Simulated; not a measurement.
# Ce2P2, PBE: a self-consistent calculation at fixed positions

Program: an electronic-structure code (development build), plane waves with its own PAW datasets. The cell is strained, with displaced atoms. It was generated, and needn't be a real material.

## Input

Lengths are in Å, energies in eV and positions fractional. Keys for the starting density, mixing and convergence are left out.

```yaml
crystal:
  lattice:
    - [-2.89564, -0.143385, 2.867111]
    - [2.96032, -0.092653, 2.931791]
    - [0.050732, 5.983161, -0.236038]
  atoms:
    - { symbol: Ce, position: [0.992688, 0.992749, 0.987904] }
    - { symbol: Ce, position: [0.523317, 0.497573, 0.501524] }
    - { symbol: P, position: [0.954719, 0.015893, 0.470625] }
    - { symbol: P, position: [0.502213, 0.49288, 0.970846] }
kpoints:
  mp_grid: { grid: [5, 4, 3], shift: [0.5, 0.5, 0.5] }
magnetization:
  spin_polarized: false
scf:
  occupations: { method: fermi_dirac }
  lower_state_search: "off"
hamiltonian:
  pseudopotentials: { kind: paw }
  xc: pbe
basis:
  ecutwfc: 420
```

## Result

- Free energy: -14668.3568 eV per cell, -3667.0892 eV per atom (its zero depends on the PAW datasets)
- Energy extrapolated to zero smearing: -14668.1622 eV per cell
- Valence electrons: 34
- k-points at the start of the run: 30
- Spin: not polarised

Electrons near each atom are the smooth valence density's integral over a sphere (radii in Å: Ce 1.40, P 1.39). The spheres may overlap, only waves up to 11 Å⁻¹ are summed, and the values aren't ionic charges.

| Atom | Electrons |
|---|---|
| Ce 1 | 9.30 |
| Ce 2 | 9.34 |
| P 3 | 4.60 |
| P 4 | 4.58 |

Long-wave Fourier components of the smooth valence density, as the integral over the cell of the density times exp(-iG·r), in electrons:

| h k l | d, Å | Re | Im |
|---|---|---|---|
| 0 0 1 | 5.968 | -0.03 | 0.79 |
| 0 1 0 | 4.163 | -0.03 | -0.25 |
| 1 0 0 | 4.067 | -0.06 | 2.25 |
| 0 1 -1 | 3.488 | 6.61 | 1.02 |
| 1 0 -1 | 3.475 | 6.47 | -0.71 |
| 0 1 1 | 3.345 | 6.24 | -0.02 |
| 1 0 1 | 3.258 | 6.21 | -1.56 |
| 0 0 2 | 2.984 | 12.3 | 1.94 |
| 1 -1 0 | 2.927 | 11.9 | -0.12 |
| 1 1 0 | 2.892 | 11.7 | 0.20 |
| 1 1 -1 | 2.689 | 0.00 | 0.27 |
| 1 -1 -1 | 2.647 | 0.03 | -0.33 |
| 1 -1 1 | 2.609 | 0.23 | 0.32 |
| 1 1 1 | 2.524 | 0.02 | 0.81 |

This state isn't known to be the ground state. Spin polarisation was switched off, and a magnetic state may lie much lower.
